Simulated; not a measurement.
# Pt2Br2, a composed functional: a self-consistent calculation at fixed positions

Program: an electronic-structure code (development build), plane waves with its own PAW datasets. The cell is a known structure type with other elements put in, at an estimated volume. It was generated, and needn't be a real material.

## Input

Lengths are in Å, energies in eV and positions fractional. Keys for the starting density, mixing and convergence are left out.

```yaml
crystal:
  lattice:
    - [2.418499, 4.188964, 0.0]
    - [-2.418499, 4.188964, 0.0]
    - [0.0, 0.0, 5.184207]
  atoms:
    - { symbol: Pt, position: [0.0, 0.0, 0.0] }
    - { symbol: Pt, position: [0.0, 0.0, 0.5] }
    - { symbol: Br, position: [0.3333, 0.3334, 0.25] }
    - { symbol: Br, position: [0.6666, 0.6667, 0.75] }
kpoints:
  mp_grid: { grid: [4, 4, 4], shift: [0.0, 0.0, 0.5] }
magnetization:
  spin_polarized: false
scf:
  occupations: { method: fermi_dirac }
  lower_state_search: "off"
hamiltonian:
  pseudopotentials: { kind: paw }
  xc: { exchange: r2scan, correlation: pbe }
basis:
  ecutwfc: 500
```

## Result

- Free energy: -30651.2538 eV per cell, -7662.8134 eV per atom (its zero depends on the PAW datasets)
- Energy extrapolated to zero smearing: -30651.1289 eV per cell
- Valence electrons: 50
- k-points at the start of the run: 14
- Spin: not polarised

Electrons near each atom are the smooth valence density's integral over a sphere (radii in Å: Pt 1.40, Br 1.40). The spheres may overlap, only waves up to 11 Å⁻¹ are summed, and the values aren't ionic charges.

| Atom | Electrons |
|---|---|
| Pt 1 | 16.68 |
| Pt 2 | 16.68 |
| Br 3 | 5.92 |
| Br 4 | 5.92 |

Long-wave Fourier components of the smooth valence density, as its integral over the cell times exp(-iG·r), in electrons:

| h k l | d, Å | Re | Im |
|---|---|---|---|
| 1 1 0 | 4.189 | 22.9 | 0.00 |
| 0 1 0 | 4.189 | 22.9 | 0.00 |
| 1 0 0 | 4.189 | 22.9 | 0.00 |
| 1 1 1 | 3.258 | 5.57 | 0.00 |
| 1 1 -1 | 3.258 | -5.57 | 0.00 |
| 0 1 1 | 3.258 | -5.57 | 0.00 |
| 0 1 -1 | 3.258 | 5.57 | 0.00 |
| 1 0 1 | 3.258 | -5.57 | 0.00 |
| 1 0 -1 | 3.258 | 5.57 | 0.00 |
| 0 0 2 | 2.592 | 14.7 | 0.00 |
| 1 2 0 | 2.418 | 20.6 | 0.00 |
| 2 1 0 | 2.418 | 20.6 | 0.00 |
| 1 -1 0 | 2.418 | 20.6 | 0.00 |
| 1 1 2 | 2.204 | 16.3 | 0.00 |

This state isn't known to be the ground state.
